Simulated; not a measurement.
# In2Fe2O6, r2SCAN: a self-consistent calculation at fixed positions

Program: an electronic-structure code (development build), plane waves with its own PAW datasets. The cell matches entry 2009424 of the Crystallography Open Database, at 1.012 times its volume per atom.

## Input

Lengths are in Å, energies in eV and positions fractional. Keys for the starting density, mixing and convergence are left out.

```yaml
crystal:
  lattice:
    - [3.340424, 0.0, 0.0]
    - [-1.670212, 2.892895, 0.0]
    - [0.0, 0.0, 12.224124]
  atoms:
    - { symbol: In, position: [0.0, 0.0, 0.0] }
    - { symbol: In, position: [0.0, 0.0, 0.5] }
    - { symbol: Fe, position: [0.66667, 0.33333, 0.25] }
    - { symbol: Fe, position: [0.33333, 0.66667, 0.75] }
    - { symbol: O, position: [0.66667, 0.33333, 0.085] }
    - { symbol: O, position: [0.33333, 0.66667, 0.585] }
    - { symbol: O, position: [0.66667, 0.33333, 0.415] }
    - { symbol: O, position: [0.33333, 0.66667, 0.915] }
    - { symbol: O, position: [0.0, 0.0, 0.25] }
    - { symbol: O, position: [0.0, 0.0, 0.75] }
kpoints:
  mp_grid: { grid: [6, 6, 2], shift: [0.0, 0.0, 0.5] }
magnetization:
  spin_polarized: false
scf:
  occupations: { method: fermi_dirac, width: 0.0455 }
  lower_state_search: "off"
hamiltonian:
  pseudopotentials: { kind: paw }
  xc: r2scan
basis:
  ecutwfc: 500
```

## Result

- Free energy: -23604.2120 eV per cell, -2360.4212 eV per atom (its zero depends on the PAW datasets)
- Energy extrapolated to zero smearing: -23604.1620 eV per cell
- Valence electrons: 94
- k-points at the start of the run: 7
- Spin: not polarised

Electrons near each atom are the smooth valence density's integral over a sphere (radii in Å: In 1.40, Fe 1.40, O 0.95). The spheres may overlap, only waves up to 11 Å⁻¹ are summed, and the values aren't ionic charges.

| Atom | Electrons |
|---|---|
| In 1 | 11.58 |
| In 2 | 11.58 |
| Fe 3 | 16.09 |
| Fe 4 | 16.09 |
| O 5 | 5.72 |
| O 6 | 5.72 |
| O 7 | 5.72 |
| O 8 | 5.72 |
| O 9 | 5.66 |
| O 10 | 5.66 |

Long-wave Fourier components of the smooth valence density, as its integral over the cell times exp(-iG·r), in electrons:

| h k l | d, Å | Re | Im |
|---|---|---|---|
| 0 0 2 | 6.112 | -7.10 | 0.00 |
| 0 0 4 | 3.056 | 37.1 | 0.00 |
| 1 0 0 | 2.893 | 3.44 | 0.00 |
| 1 -1 0 | 2.893 | 3.44 | 0.00 |
| 0 1 0 | 2.893 | 3.44 | 0.00 |
| 0 1 1 | 2.815 | -26.6 | 0.00 |
| 0 1 -1 | 2.815 | 26.6 | 0.00 |
| 1 0 1 | 2.815 | 26.6 | 0.00 |
| 1 0 -1 | 2.815 | -26.6 | 0.00 |
| 1 -1 1 | 2.815 | -26.6 | 0.00 |
| 1 -1 -1 | 2.815 | 26.6 | 0.00 |
| 1 0 2 | 2.615 | 11.7 | 0.00 |
| 1 0 -2 | 2.615 | 11.7 | 0.00 |
| 1 -1 2 | 2.615 | 11.7 | 0.00 |

This state isn't known to be the ground state.
